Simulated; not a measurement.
# NErAs, PBE: a self-consistent calculation at fixed positions

Program: an electronic-structure code (development build), plane waves with its own PAW datasets. The cell is a known structure type with other elements put in, then strained and with its atoms displaced. It was generated, and needn't be a real material.

## Input

Lengths are in Å, energies in eV and positions fractional. Keys for the starting density, mixing and convergence are left out.

```yaml
crystal:
  lattice:
    - [0.004093, 3.093137, 3.135849]
    - [3.127991, 0.002192, 3.13775]
    - [3.108975, 3.076022, 0.021208]
  atoms:
    - { symbol: "N", position: [0.248357, 0.244629, 0.259531] }
    - { symbol: Er, position: [0.997339, 0.006725, 0.972801] }
    - { symbol: As, position: [0.4998, 0.509436, 0.479077] }
kpoints:
  mp_grid: { grid: [5, 5, 5], shift: [0.0, 0.5, 0.0] }
magnetization:
  spin_polarized: false
scf:
  occupations: { method: fermi_dirac }
  lower_state_search: "off"
hamiltonian:
  pseudopotentials: { kind: paw }
  xc: pbe
basis:
  ecutwfc: 420
```

## Result

- Free energy: -17326.1097 eV per cell, -5775.3699 eV per atom (its zero depends on the PAW datasets)
- Energy extrapolated to zero smearing: -17325.8605 eV per cell
- Valence electrons: 42
- k-points at the start of the run: 63
- Spin: not polarised

Electrons near each atom are the smooth valence density's integral over a sphere (radii in Å: N 1.02, Er 1.40, As 1.40). The spheres may overlap, only waves up to 11 Å⁻¹ are summed, and the values aren't ionic charges.

| Atom | Electrons |
|---|---|
| N 1 | 4.45 |
| Er 2 | 19.93 |
| As 3 | 13.80 |

Long-wave Fourier components of the smooth valence density, as its integral over the cell times exp(-iG·r), in electrons:

| h k l | d, Å | Re | Im |
|---|---|---|---|
| 1 1 1 | 3.600 | 4.89 | 5.37 |
| 0 1 0 | 3.596 | 5.10 | -3.86 |
| 1 0 0 | 3.594 | 5.01 | -3.58 |
| 0 0 1 | 3.567 | 4.60 | -2.53 |
| 1 1 0 | 3.126 | 21.7 | -1.14 |
| 0 1 1 | 3.116 | 21.5 | 2.76 |
| 1 0 1 | 3.083 | 21.2 | 4.30 |
| 1 2 1 | 2.215 | 21.7 | 1.33 |
| 2 1 1 | 2.202 | 21.4 | 2.41 |
| 1 0 -1 | 2.199 | 21.2 | -2.58 |
| 1 -1 0 | 2.197 | 21.5 | 1.08 |
| 0 1 -1 | 2.188 | 20.9 | -3.63 |
| 1 1 2 | 2.187 | 20.6 | 4.90 |
| 2 2 1 | 1.888 | 2.85 | -0.68 |

This state isn't known to be the ground state.
